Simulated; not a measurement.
# Cu2Na2Te2, PBE: a self-consistent calculation at fixed positions

Program: an electronic-structure code (development build), plane waves with its own PAW datasets. The cell is a slab in vacuum. It was generated, and needn't be a real material.

## Input

Lengths are in Å, energies in eV and positions fractional. Keys for the starting density, mixing and convergence are left out.

```yaml
crystal:
  lattice:
    - [4.350418, 0.0, 0.0]
    - [-0.082337, -4.305004, 0.0]
    - [0.0, 0.0, 20.51827038]
  atoms:
    - { symbol: Cu, position: [0.238466, 0.726952, 0.57332248] }
    - { symbol: Cu, position: [0.785379, 0.278637, 0.57634478] }
    - { symbol: Na, position: [0.243674, 0.225834, 0.45837351] }
    - { symbol: Na, position: [0.745966, 0.762864, 0.34731546] }
    - { symbol: Te, position: [0.281763, 0.216335, 0.65268455] }
    - { symbol: Te, position: [0.761876, 0.732195, 0.48437263] }
kpoints:
  mp_grid: { grid: [4, 4, 1], shift: [0.5, 0.5, 0.0] }
magnetization:
  spin_polarized: false
scf:
  occupations: { method: fermi_dirac }
hamiltonian:
  pseudopotentials: { kind: paw }
  xc: pbe
basis:
  ecutwfc: 420
efield:
  axis: 3
  dipole_correction: true
```

## Result

- Free energy: -30183.8731 eV per cell, -5030.6455 eV per atom (its zero depends on the PAW datasets)
- Energy extrapolated to zero smearing: -30183.7959 eV per cell
- Valence electrons: 88
- k-points at the start of the run: 8
- Spin: not polarised

Electrons near each atom are the smooth valence density's integral over a sphere (radii in Å: Cu 1.40, Na 1.40, Te 1.40). The spheres may overlap, only waves up to 11 Å⁻¹ are summed, and the values aren't ionic charges.

| Atom | Electrons |
|---|---|
| Cu 1 | 18.34 |
| Cu 2 | 18.34 |
| Na 3 | 8.31 |
| Na 4 | 8.22 |
| Te 5 | 14.07 |
| Te 6 | 14.16 |

Long-wave Fourier components of the smooth valence density, as its integral over the cell times exp(-iG·r), in electrons:

| h k l | d, Å | Re | Im |
|---|---|---|---|
| 0 0 1 | 20.518 | -72.1 | 18.9 |
| 0 0 2 | 10.259 | 36.1 | -28.8 |
| 0 0 3 | 6.839 | -3.60 | 26.9 |
| 0 0 4 | 5.130 | -10.5 | -17.4 |
| 1 0 0 | 4.350 | 3.49 | -0.12 |
| 0 1 0 | 4.305 | -2.45 | 0.38 |
| 1 0 1 | 4.255 | 10.8 | -1.56 |
| 1 0 -1 | 4.255 | -18.8 | -2.07 |
| 0 1 1 | 4.213 | 18.2 | -3.52 |
| 0 1 -1 | 4.213 | -11.8 | -1.50 |
| 0 0 5 | 4.104 | 9.10 | 5.96 |
| 1 0 2 | 4.005 | -11.4 | 4.13 |
| 1 0 -2 | 4.005 | 20.8 | 7.24 |
| 0 1 2 | 3.970 | -20.7 | 9.68 |

This state isn't known to be the ground state.
